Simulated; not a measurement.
# Ca2Br4P8, PBE: a self-consistent calculation at fixed positions

Program: an electronic-structure code (development build), plane waves with its own PAW datasets. The cell is a known structure type with other elements put in, at an estimated volume. It was generated, and needn't be a real material.

## Input

Lengths are in Å, energies in eV and positions fractional. Keys for the starting density, mixing and convergence are left out.

```yaml
crystal:
  lattice:
    - [6.499865, 0.0, 0.0]
    - [3.249933, -7.129888, 0.0]
    - [0.0, 0.0, -6.496583]
  atoms:
    - { symbol: Ca, position: [0.25, 0.5, 0.75] }
    - { symbol: Ca, position: [0.75, 0.5, 0.25] }
    - { symbol: Br, position: [0.58227, 0.83546, 0.75] }
    - { symbol: Br, position: [0.91773, 0.16454, 0.75] }
    - { symbol: Br, position: [0.41773, 0.16454, 0.25] }
    - { symbol: Br, position: [0.08227, 0.83546, 0.25] }
    - { symbol: P, position: [0.48323, 0.70094, 0.9135] }
    - { symbol: P, position: [0.01677, 0.29906, 0.9135] }
    - { symbol: P, position: [0.68417, 0.29906, 0.5865] }
    - { symbol: P, position: [0.81583, 0.70094, 0.5865] }
    - { symbol: P, position: [0.51677, 0.29906, 0.0865] }
    - { symbol: P, position: [0.98323, 0.70094, 0.0865] }
    - { symbol: P, position: [0.31583, 0.70094, 0.4135] }
    - { symbol: P, position: [0.18417, 0.29906, 0.4135] }
kpoints:
  mp_grid: { grid: [3, 3, 3], shift: [0.0, 0.0, 0.0] }
magnetization:
  spin_polarized: false
scf:
  occupations: { method: fermi_dirac, width: 0.0133 }
  lower_state_search: "off"
hamiltonian:
  pseudopotentials: { kind: paw }
  xc: pbe
basis:
  ecutwfc: 420
```

## Result

- Free energy: -20781.0694 eV per cell, -1484.3621 eV per atom (its zero depends on the PAW datasets)
- Energy extrapolated to zero smearing: -20781.0640 eV per cell
- Valence electrons: 88
- k-points at the start of the run: 8
- Spin: not polarised

Electrons near each atom are the smooth valence density's integral over a sphere (radii in Å: Ca 1.40, Br 1.40, P 1.39). The spheres may overlap, only waves up to 11 Å⁻¹ are summed, and the values aren't ionic charges.

| Atom | Electrons |
|---|---|
| Ca 1 | 8.69 |
| Ca 2 | 8.69 |
| Br 3 | 7.29 |
| Br 4 | 7.29 |
| Br 5 | 7.29 |
| Br 6 | 7.29 |
| P 7 | 5.24 |
| P 8 | 5.24 |
| P 9 | 5.24 |
| P 10 | 5.24 |
| P 11 | 5.24 |
| P 12 | 5.24 |
| P 13 | 5.24 |
| P 14 | 5.24 |

Long-wave Fourier components of the smooth valence density, as its integral over the cell times exp(-iG·r), in electrons:

| h k l | d, Å | Re | Im |
|---|---|---|---|
| 0 1 0 | 7.130 | -15.8 | 0.00 |
| 1 0 1 | 4.373 | 0.61 | 0.00 |
| 1 0 -1 | 4.373 | -0.61 | 0.00 |
| 1 1 1 | 4.373 | -0.61 | 0.00 |
| 1 1 -1 | 4.373 | 0.61 | 0.00 |
| 0 2 0 | 3.565 | -9.93 | 0.00 |
| 1 2 1 | 3.304 | 26.2 | 0.00 |
| 1 2 -1 | 3.304 | -26.2 | 0.00 |
| 1 -1 1 | 3.304 | -26.2 | 0.00 |
| 1 -1 -1 | 3.304 | 26.2 | 0.00 |
| 2 1 0 | 3.250 | 16.1 | 0.00 |
| 0 0 2 | 3.248 | -16.7 | 0.00 |
| 2 0 0 | 2.957 | -3.83 | 0.00 |
| 2 2 0 | 2.957 | -3.83 | 0.00 |

This state isn't known to be the ground state.
